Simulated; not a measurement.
# Bi4Se3, r2SCAN: a self-consistent calculation at fixed positions

Program: an electronic-structure code (development build), plane waves with its own PAW datasets. The cell is a known structure type with other elements put in, then strained and with its atoms displaced. It was generated, and needn't be a real material.

## Input

Lengths are in Å, energies in eV and positions fractional. Keys for the starting density, mixing and convergence are left out.

```yaml
crystal:
  lattice:
    - [2.080742, 3.774956, -0.011471]
    - [-2.180437, 3.832515, 0.041665]
    - [-0.134032, -2.48095, 12.976152]
  atoms:
    - { symbol: Bi, position: [0.058666, 0.192141, 0.442919] }
    - { symbol: Bi, position: [0.872373, 0.857543, 0.576231] }
    - { symbol: Bi, position: [0.333012, 0.272233, 0.857099] }
    - { symbol: Bi, position: [0.699414, 0.61429, 0.134207] }
    - { symbol: Se, position: [0.015357, 0.026511, 0.0103] }
    - { symbol: Se, position: [0.462505, 0.37363, 0.289508] }
    - { symbol: Se, position: [0.560898, 0.580493, 0.683475] }
kpoints:
  mp_grid: { grid: [5, 5, 2], shift: [0.5, 0.0, 0.0] }
magnetization:
  spin_polarized: false
scf:
  occupations: { method: fermi_dirac, width: 0.0292 }
  lower_state_search: "off"
hamiltonian:
  pseudopotentials: { kind: paw }
  xc: r2scan
basis:
  ecutwfc: 500
```

## Result

- Free energy: -66078.0866 eV per cell, -9439.7267 eV per atom (its zero depends on the PAW datasets)
- Energy extrapolated to zero smearing: -66078.0834 eV per cell
- Valence electrons: 108
- k-points at the start of the run: 26
- Spin: not polarised

Electrons near each atom are the smooth valence density's integral over a sphere (radii in Å: Bi 1.40, Se 1.40). The spheres may overlap, only waves up to 11 Å⁻¹ are summed, and the values aren't ionic charges.

| Atom | Electrons |
|---|---|
| Bi 1 | 12.85 |
| Bi 2 | 12.89 |
| Bi 3 | 12.59 |
| Bi 4 | 12.68 |
| Se 5 | 15.00 |
| Se 6 | 14.86 |
| Se 7 | 14.92 |

Long-wave Fourier components of the smooth valence density, as its integral over the cell times exp(-iG·r), in electrons:

| h k l | d, Å | Re | Im |
|---|---|---|---|
| 0 0 1 | 12.983 | -2.34 | 0.19 |
| 0 0 2 | 6.491 | 4.45 | -7.97 |
| 0 0 3 | 4.328 | 9.39 | 2.69 |
| 1 1 -1 | 3.782 | 1.34 | -0.06 |
| 0 1 0 | 3.751 | -6.29 | -9.50 |
| 1 1 0 | 3.738 | 13.4 | -5.17 |
| 0 1 -1 | 3.673 | 12.9 | -5.83 |
| 1 0 0 | 3.652 | -3.17 | 4.71 |
| 1 0 -1 | 3.623 | -1.06 | -3.11 |
| 0 1 1 | 3.538 | -3.88 | 1.23 |
| 1 1 -2 | 3.533 | 14.7 | -1.12 |
| 1 1 1 | 3.428 | 1.50 | -6.60 |
| 1 0 1 | 3.418 | 2.42 | -5.18 |
| 0 1 -2 | 3.351 | -1.09 | -4.48 |

This state isn't known to be the ground state.
